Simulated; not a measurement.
# I2O2Cl2, r2SCAN: a self-consistent calculation at fixed positions

Program: an electronic-structure code (development build), plane waves with its own PAW datasets. The cell matches entry 9009192 of the Crystallography Open Database, at 0.984 times its volume per atom.

## Input

Lengths are in Å, energies in eV and positions fractional. Keys for the starting density, mixing and convergence are left out.

```yaml
crystal:
  lattice:
    - [4.042885, 0.0, 0.0]
    - [0.0, 3.503834, 0.0]
    - [0.0, 0.0, 8.036042]
  atoms:
    - { symbol: I, position: [0.0, 0.5, 0.121] }
    - { symbol: I, position: [0.5, 0.0, 0.879] }
    - { symbol: O, position: [0.0, 0.0, 0.97] }
    - { symbol: O, position: [0.5, 0.5, 0.03] }
    - { symbol: Cl, position: [0.0, 0.0, 0.345] }
    - { symbol: Cl, position: [0.5, 0.5, 0.655] }
kpoints:
  mp_grid: { grid: [5, 5, 3], shift: [0.5, 0.0, 0.5] }
magnetization:
  spin_polarized: false
scf:
  occupations: { method: fermi_dirac }
  lower_state_search: "off"
hamiltonian:
  pseudopotentials: { kind: paw }
  xc: r2scan
basis:
  ecutwfc: 500
```

## Result

- Free energy: -18348.3248 eV per cell, -3058.0541 eV per atom (its zero depends on the PAW datasets)
- Energy extrapolated to zero smearing: -18348.2821 eV per cell
- Valence electrons: 60
- k-points at the start of the run: 18
- Spin: not polarised

Electrons near each atom are the smooth valence density's integral over a sphere (radii in Å: I 1.40, O 0.95, Cl 1.28). The spheres may overlap, only waves up to 11 Å⁻¹ are summed, and the values aren't ionic charges.

| Atom | Electrons |
|---|---|
| I 1 | 15.31 |
| I 2 | 15.31 |
| O 3 | 5.78 |
| O 4 | 5.78 |
| Cl 5 | 6.27 |
| Cl 6 | 6.27 |

Long-wave Fourier components of the smooth valence density, as its integral over the cell times exp(-iG·r), in electrons:

| h k l | d, Å | Re | Im |
|---|---|---|---|
| 0 0 1 | 8.036 | 26.4 | 0.00 |
| 0 0 2 | 4.018 | 7.08 | 0.00 |
| 1 0 1 | 3.612 | 0.00 | -21.1 |
| 1 0 -1 | 3.612 | 0.00 | 21.1 |
| 0 1 1 | 3.212 | 0.00 | 9.92 |
| 0 1 -1 | 3.212 | 0.00 | -9.92 |
| 1 0 2 | 2.850 | 0.00 | -9.93 |
| 1 0 -2 | 2.850 | 0.00 | 9.93 |
| 0 0 3 | 2.679 | 0.91 | 0.00 |
| 1 1 0 | 2.648 | -4.13 | 0.00 |
| 1 -1 0 | 2.648 | -4.13 | 0.00 |
| 0 1 2 | 2.641 | 0.00 | 26.1 |
| 0 1 -2 | 2.641 | 0.00 | -26.1 |
| 1 1 1 | 2.515 | -7.55 | 0.00 |

This state isn't known to be the ground state.
